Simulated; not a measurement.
# Nb4Se8Ga, r2SCAN +U: a self-consistent calculation at fixed positions

Program: an electronic-structure code (development build), plane waves with its own PAW datasets. The cell is strained, with displaced atoms. It was generated, and needn't be a real material.

## Input

Lengths are in Å, energies in eV and positions fractional. Keys for the starting density, mixing and convergence are left out.

```yaml
crystal:
  lattice:
    - [-0.214665, 5.566574, 5.494262]
    - [4.96753, 0.104352, 5.175245]
    - [5.117701, 5.397728, -0.045819]
  atoms:
    - { symbol: Nb, position: [0.393324, 0.413294, 0.382346] }
    - { symbol: Nb, position: [0.823982, 0.392036, 0.390464] }
    - { symbol: Nb, position: [0.394766, 0.385758, 0.820332] }
    - { symbol: Nb, position: [0.401399, 0.812338, 0.39059] }
    - { symbol: Se, position: [0.635721, 0.619111, 0.661024] }
    - { symbol: Se, position: [0.094814, 0.638272, 0.632209] }
    - { symbol: Se, position: [0.645939, 0.62371, 0.086136] }
    - { symbol: Se, position: [0.63285, 0.107049, 0.629477] }
    - { symbol: Se, position: [0.138072, 0.131734, 0.126854] }
    - { symbol: Se, position: [0.60046, 0.134024, 0.133228] }
    - { symbol: Se, position: [0.11547, 0.138088, 0.6049] }
    - { symbol: Se, position: [0.130414, 0.588644, 0.151594] }
    - { symbol: Ga, position: [0.005878, 0.007111, 0.988355] }
kpoints:
  mp_grid: { grid: [3, 3, 3], shift: [0.0, 0.5, 0.5] }
magnetization:
  spin_polarized: false
scf:
  occupations: { method: fermi_dirac }
  lower_state_search: "off"
hamiltonian:
  pseudopotentials: { kind: paw }
  xc: r2scan
  hubbard:
    projectors: all-electron-ortho-atomic
    sites: [{ species: Nb, l: d, u_eff: 1.14 }]
basis:
  ecutwfc: 500
```

## Result

- Free energy: -65875.9348 eV per cell, -5067.3796 eV per atom (its zero depends on the PAW datasets)
- Energy extrapolated to zero smearing: -65875.8265 eV per cell
- Valence electrons: 193
- k-points at the start of the run: 14
- Spin: not polarised

Electrons near each atom are the smooth valence density's integral over a sphere (radii in Å: Nb 1.40, Se 1.40, Ga 1.40). The spheres may overlap, only waves up to 11 Å⁻¹ are summed, and the values aren't ionic charges.

| Atom | Electrons |
|---|---|
| Nb 1 | 11.26 |
| Nb 2 | 11.17 |
| Nb 3 | 11.20 |
| Nb 4 | 11.14 |
| Se 5 | 15.09 |
| Se 6 | 15.13 |
| Se 7 | 15.15 |
| Se 8 | 15.23 |
| Se 9 | 15.16 |
| Se 10 | 15.12 |
| Se 11 | 15.13 |
| Se 12 | 15.14 |
| Ga 13 | 12.02 |

Eigenvalues of the Hubbard occupation matrices (for one spin):

- Nb 1 4d: 0.33 0.35 0.37 0.44 0.54
- Nb 2 4d: 0.30 0.36 0.39 0.42 0.52
- Nb 3 4d: 0.32 0.36 0.40 0.45 0.47
- Nb 4 4d: 0.33 0.34 0.36 0.46 0.54

Long-wave Fourier components of the smooth valence density, as its integral over the cell times exp(-iG·r), in electrons:

| h k l | d, Å | Re | Im |
|---|---|---|---|
| 1 0 0 | 6.399 | -7.31 | -8.18 |
| 0 0 1 | 6.144 | -6.83 | -8.36 |
| 1 1 1 | 6.055 | -8.73 | 7.63 |
| 0 1 0 | 5.907 | -12.4 | -12.5 |
| 1 0 1 | 5.425 | 3.38 | 1.05 |
| 1 1 0 | 5.343 | 10.7 | -1.45 |
| 0 1 1 | 5.141 | 9.15 | 0.38 |
| 2 1 1 | 3.905 | 13.4 | 2.86 |
| 1 0 -1 | 3.839 | 12.7 | 0.53 |
| 1 -1 0 | 3.749 | 12.9 | -0.80 |
| 0 1 -1 | 3.715 | 12.6 | -2.26 |
| 1 1 2 | 3.714 | 14.2 | -0.44 |
| 1 2 1 | 3.583 | 13.4 | 2.36 |
| 2 1 0 | 3.329 | 16.2 | -12.1 |

This state isn't known to be the ground state.
